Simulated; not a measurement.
# In4La2, PBE: a self-consistent calculation at fixed positions

Program: an electronic-structure code (development build), plane waves with its own PAW datasets. The cell is a known structure type with other elements put in, at an estimated volume. It was generated, and needn't be a real material.

## Input

Lengths are in Å, energies in eV and positions fractional. Keys for the starting density, mixing and convergence are left out.

```yaml
crystal:
  lattice:
    - [0.0, 4.537525, 0.0]
    - [4.537525, 0.0, 0.0]
    - [2.268763, 2.268763, -7.642658]
  atoms:
    - { symbol: In, position: [0.415, 0.415, 0.17] }
    - { symbol: In, position: [0.165, 0.665, 0.67] }
    - { symbol: In, position: [0.335, 0.835, 0.33] }
    - { symbol: In, position: [0.585, 0.585, 0.83] }
    - { symbol: La, position: [0.0, 0.0, 0.0] }
    - { symbol: La, position: [0.75, 0.25, 0.5] }
kpoints:
  mp_grid: { grid: [4, 4, 3], shift: [0.0, 0.0, 0.0] }
magnetization:
  spin_polarized: false
scf:
  occupations: { method: fermi_dirac }
  lower_state_search: "off"
hamiltonian:
  pseudopotentials: { kind: paw }
  xc: pbe
basis:
  ecutwfc: 420
```

## Result

- Free energy: -34893.2538 eV per cell, -5815.5423 eV per atom (its zero depends on the PAW datasets)
- Energy extrapolated to zero smearing: -34893.1807 eV per cell
- Valence electrons: 74
- k-points at the start of the run: 17
- Spin: not polarised

Electrons near each atom are the smooth valence density's integral over a sphere (radii in Å: In 1.40, La 1.40). The spheres may overlap, only waves up to 11 Å⁻¹ are summed, and the values aren't ionic charges.

| Atom | Electrons |
|---|---|
| In 1 | 11.82 |
| In 2 | 11.82 |
| In 3 | 11.82 |
| In 4 | 11.82 |
| La 5 | 8.19 |
| La 6 | 8.19 |

Long-wave Fourier components of the smooth valence density, as the integral over the cell of the density times exp(-iG·r), in electrons:

| h k l | d, Å | Re | Im |
|---|---|---|---|
| 0 1 0 | 4.350 | -10.4 | 10.4 |
| 0 1 1 | 4.350 | -10.4 | -10.4 |
| 1 0 0 | 4.350 | -10.4 | -10.4 |
| 1 0 1 | 4.350 | -10.4 | 10.4 |
| 0 0 2 | 3.821 | -8.37 | 0.00 |
| 0 1 2 | 3.389 | 5.26 | -5.26 |
| 0 1 -1 | 3.389 | 5.25 | 5.25 |
| 1 0 2 | 3.389 | 5.26 | 5.26 |
| 1 0 -1 | 3.389 | 5.25 | -5.25 |
| 1 1 0 | 2.958 | 22.1 | 0.00 |
| 1 1 2 | 2.958 | 22.1 | 0.00 |
| 1 -1 1 | 2.958 | 22.1 | 0.00 |
| 1 -1 -1 | 2.958 | 22.1 | 0.00 |
| 0 1 3 | 2.535 | 14.2 | 14.2 |

This state isn't known to be the ground state.
